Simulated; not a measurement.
# NaAg2S4Sb, Hartree-Fock: a self-consistent calculation at fixed positions

Program: an electronic-structure code (development build), plane waves with its own PAW datasets. The cell is a known structure type with other elements put in, at an estimated volume. It was generated, and needn't be a real material.

## Input

Lengths are in Å, energies in eV and positions fractional. Keys for the starting density, mixing and convergence are left out.

```yaml
crystal:
  lattice:
    - [-3.34697, 3.34697, 4.101327]
    - [3.34697, -3.34697, 4.101327]
    - [3.34697, 3.34697, -4.101327]
  atoms:
    - { symbol: Na, position: [0.0, 0.0, 0.0] }
    - { symbol: Ag, position: [0.75, 0.25, 0.5] }
    - { symbol: Ag, position: [0.25, 0.75, 0.5] }
    - { symbol: S, position: [0.857, 0.459, 0.0] }
    - { symbol: S, position: [0.541, 0.541, 0.398] }
    - { symbol: S, position: [0.459, 0.857, 0.0] }
    - { symbol: S, position: [0.143, 0.143, 0.602] }
    - { symbol: Sb, position: [0.5, 0.5, 0.0] }
kpoints:
  mp_grid: { grid: [2, 2, 3], shift: [0, 0, 0] }
magnetization:
  spin_polarized: false
scf:
  occupations: { method: fermi_dirac }
hamiltonian:
  pseudopotentials: { kind: paw }
  xc: hf
total_charge: -1
basis:
  ecutwfc: 420
```

## Result

The hybrid ran on the mesh above. Its free energy and density were then corrected to a 4×4×4 mesh, by adding the change that a PBE run showed between the two meshes.

- Free energy: -26511.4502 eV per cell, -3313.9313 eV per atom (its zero depends on the PAW datasets)
- Valence electrons: 87
- k-points at the start of the run: 6
- Spin: not polarised

Electrons near each atom are the smooth valence density's integral over a sphere (radii in Å: Na 1.40, Ag 1.40, S 1.32, Sb 1.40). The spheres may overlap, only waves up to 11 Å⁻¹ are summed, and the values aren't ionic charges.

| Atom | Electrons |
|---|---|
| Na 1 | 8.13 |
| Ag 2 | 18.18 |
| Ag 3 | 18.18 |
| S 4 | 5.60 |
| S 5 | 5.60 |
| S 6 | 5.60 |
| S 7 | 5.60 |
| Sb 8 | 13.49 |

Long-wave Fourier components of the smooth valence density, as its integral over the cell times exp(-iG·r), in electrons:

| h k l | d, Å | Re | Im |
|---|---|---|---|
| 0 1 0 | 5.186 | -7.39 | 0.00 |
| 0 1 -1 | 5.186 | -7.40 | 0.00 |
| 1 0 0 | 5.186 | -7.39 | 0.00 |
| 1 0 -1 | 5.186 | -7.40 | 0.00 |
| 0 0 1 | 4.733 | -10.9 | 0.00 |
| 1 -1 0 | 4.733 | -10.9 | 0.00 |
| 1 1 -1 | 4.101 | -18.5 | -0.03 |
| 1 -1 1 | 3.347 | 33.5 | 0.00 |
| 1 -1 -1 | 3.347 | 33.5 | 0.00 |
| 2 0 -1 | 3.100 | 41.3 | 9.44 |
| 0 2 -1 | 3.100 | 41.3 | 9.44 |
| 1 1 0 | 3.100 | 41.2 | -9.46 |
| 1 1 -2 | 3.100 | 41.3 | -9.45 |
| 0 1 1 | 2.812 | -0.55 | 4.71 |

This state isn't known to be the ground state.
